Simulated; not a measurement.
# Gd4Ge8, a composed functional: a self-consistent calculation at fixed positions

Program: an electronic-structure code (development build), plane waves with its own PAW datasets. The cell is a known structure type with other elements put in, then strained and with its atoms displaced. It was generated, and needn't be a real material.

## Input

Lengths are in Å, energies in eV and positions fractional. Keys for the starting density, mixing and convergence are left out.

```yaml
crystal:
  lattice:
    - [-0.016792, 4.053179, 0.043022]
    - [4.025484, -0.016792, 0.024604]
    - [1.914141, 1.86046, -14.77818]
  atoms:
    - { symbol: Gd, position: [0.463343, 0.199764, 0.593709] }
    - { symbol: Gd, position: [0.207381, 0.454281, 0.096888] }
    - { symbol: Gd, position: [0.533807, 0.807034, 0.402398] }
    - { symbol: Gd, position: [0.792514, 0.561867, 0.903749] }
    - { symbol: Ge, position: [0.284525, 0.041184, 0.934668] }
    - { symbol: Ge, position: [0.034321, 0.294038, 0.435483] }
    - { symbol: Ge, position: [0.712946, 0.95675, 0.066214] }
    - { symbol: Ge, position: [0.945694, 0.726123, 0.561714] }
    - { symbol: Ge, position: [0.625824, 0.376197, 0.249783] }
    - { symbol: Ge, position: [0.381785, 0.62682, 0.75018] }
    - { symbol: Ge, position: [0.868083, 0.11353, 0.751619] }
    - { symbol: Ge, position: [0.134409, 0.879348, 0.242142] }
kpoints:
  mp_grid: { grid: [5, 5, 2], shift: [0.5, 0.0, 0.0] }
magnetization:
  spin_polarized: false
scf:
  occupations: { method: fermi_dirac, width: 0.1256 }
  lower_state_search: "off"
hamiltonian:
  pseudopotentials: { kind: paw }
  xc: { exchange: slater, correlation: pbe }
basis:
  ecutwfc: 420
```

## Result

- Free energy: -69637.4096 eV per cell, -5803.1175 eV per atom (its zero depends on the PAW datasets)
- Energy extrapolated to zero smearing: -69635.3201 eV per cell
- Valence electrons: 184
- k-points at the start of the run: 26
- Spin: not polarised

Electrons near each atom are the smooth valence density's integral over a sphere (radii in Å: Gd 1.40, Ge 1.40). The spheres may overlap, only waves up to 11 Å⁻¹ are summed, and the values aren't ionic charges.

| Atom | Electrons |
|---|---|
| Gd 1 | 15.97 |
| Gd 2 | 15.96 |
| Gd 3 | 15.95 |
| Gd 4 | 15.94 |
| Ge 5 | 12.89 |
| Ge 6 | 12.92 |
| Ge 7 | 12.90 |
| Ge 8 | 12.94 |
| Ge 9 | 12.71 |
| Ge 10 | 12.70 |
| Ge 11 | 12.69 |
| Ge 12 | 12.73 |

Long-wave Fourier components of the smooth valence density, as its integral over the cell times exp(-iG·r), in electrons:

| h k l | d, Å | Re | Im |
|---|---|---|---|
| 0 0 1 | 14.809 | 0.56 | -0.69 |
| 0 0 2 | 7.404 | 6.96 | -0.56 |
| 0 0 3 | 4.936 | -3.83 | -0.14 |
| 1 0 0 | 4.027 | -3.18 | 1.35 |
| 1 0 1 | 4.003 | -3.12 | -1.61 |
| 0 1 0 | 3.995 | 1.69 | 2.02 |
| 0 1 1 | 3.982 | -0.61 | 2.37 |
| 1 0 -1 | 3.777 | 7.72 | -1.16 |
| 0 1 -1 | 3.743 | -4.00 | 0.46 |
| 1 0 2 | 3.721 | -2.65 | 0.30 |
| 0 1 2 | 3.711 | -4.37 | -0.78 |
| 0 0 4 | 3.702 | 3.59 | 0.94 |
| 1 0 -2 | 3.378 | 13.4 | 0.62 |
| 0 1 -2 | 3.349 | 13.1 | 0.62 |

This state isn't known to be the ground state.
